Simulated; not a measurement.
# Sb2Be2Na2, r2SCAN: a self-consistent calculation at fixed positions

Program: an electronic-structure code (development build), plane waves with its own PAW datasets. The cell is strained, with displaced atoms. It was generated, and needn't be a real material.

## Input

Lengths are in Å, energies in eV and positions fractional. Keys for the starting density, mixing and convergence are left out.

```yaml
crystal:
  lattice:
    - [4.19542, 0.005516, -0.001293]
    - [-2.092933, 3.614422, 0.003697]
    - [-0.002908, 0.007921, 9.400213]
  atoms:
    - { symbol: Sb, position: [0.317412, 0.655824, 0.248155] }
    - { symbol: Sb, position: [0.664399, 0.331103, 0.752183] }
    - { symbol: Be, position: [0.334348, 0.648557, 0.749863] }
    - { symbol: Be, position: [0.673673, 0.327111, 0.246789] }
    - { symbol: Na, position: [0.020505, 0.01582, 0.002125] }
    - { symbol: Na, position: [0.994403, 0.982013, 0.500392] }
kpoints:
  mp_grid: { grid: [5, 5, 2], shift: [0.0, 0.5, 0.5] }
magnetization:
  spin_polarized: false
scf:
  occupations: { method: fermi_dirac }
  lower_state_search: "off"
hamiltonian:
  pseudopotentials: { kind: paw }
  xc: r2scan
basis:
  ecutwfc: 500
```

## Result

- Free energy: -16163.9018 eV per cell, -2693.9836 eV per atom (its zero depends on the PAW datasets)
- Energy extrapolated to zero smearing: -16163.9017 eV per cell
- Valence electrons: 52
- k-points at the start of the run: 25
- Spin: not polarised

Electrons near each atom are the smooth valence density's integral over a sphere (radii in Å: Sb 1.40, Be 1.31, Na 1.40). The spheres may overlap, only waves up to 11 Å⁻¹ are summed, and the values aren't ionic charges.

| Atom | Electrons |
|---|---|
| Sb 1 | 13.31 |
| Sb 2 | 13.31 |
| Be 3 | 1.78 |
| Be 4 | 1.78 |
| Na 5 | 8.20 |
| Na 6 | 8.19 |

Long-wave Fourier components of the smooth valence density, as the integral over the cell of the density times exp(-iG·r), in electrons:

| h k l | d, Å | Re | Im |
|---|---|---|---|
| 0 0 1 | 9.400 | 0.39 | -0.09 |
| 0 0 2 | 4.700 | -10.8 | -0.24 |
| 1 0 0 | 3.633 | 3.84 | -1.20 |
| 1 -1 0 | 3.625 | 2.83 | -0.86 |
| 0 1 0 | 3.617 | 2.51 | -0.41 |
| 1 0 1 | 3.389 | -16.4 | -2.22 |
| 1 0 -1 | 3.389 | 16.0 | -0.01 |
| 1 -1 -1 | 3.384 | -15.8 | -0.01 |
| 1 -1 1 | 3.381 | 15.5 | 0.63 |
| 0 1 1 | 3.378 | 15.4 | -0.99 |
| 0 1 -1 | 3.374 | -15.6 | -2.04 |
| 0 0 3 | 3.133 | -0.74 | -0.22 |
| 1 0 2 | 2.875 | 21.0 | -0.41 |
| 1 0 -2 | 2.874 | 21.7 | 0.07 |

This state isn't known to be the ground state.
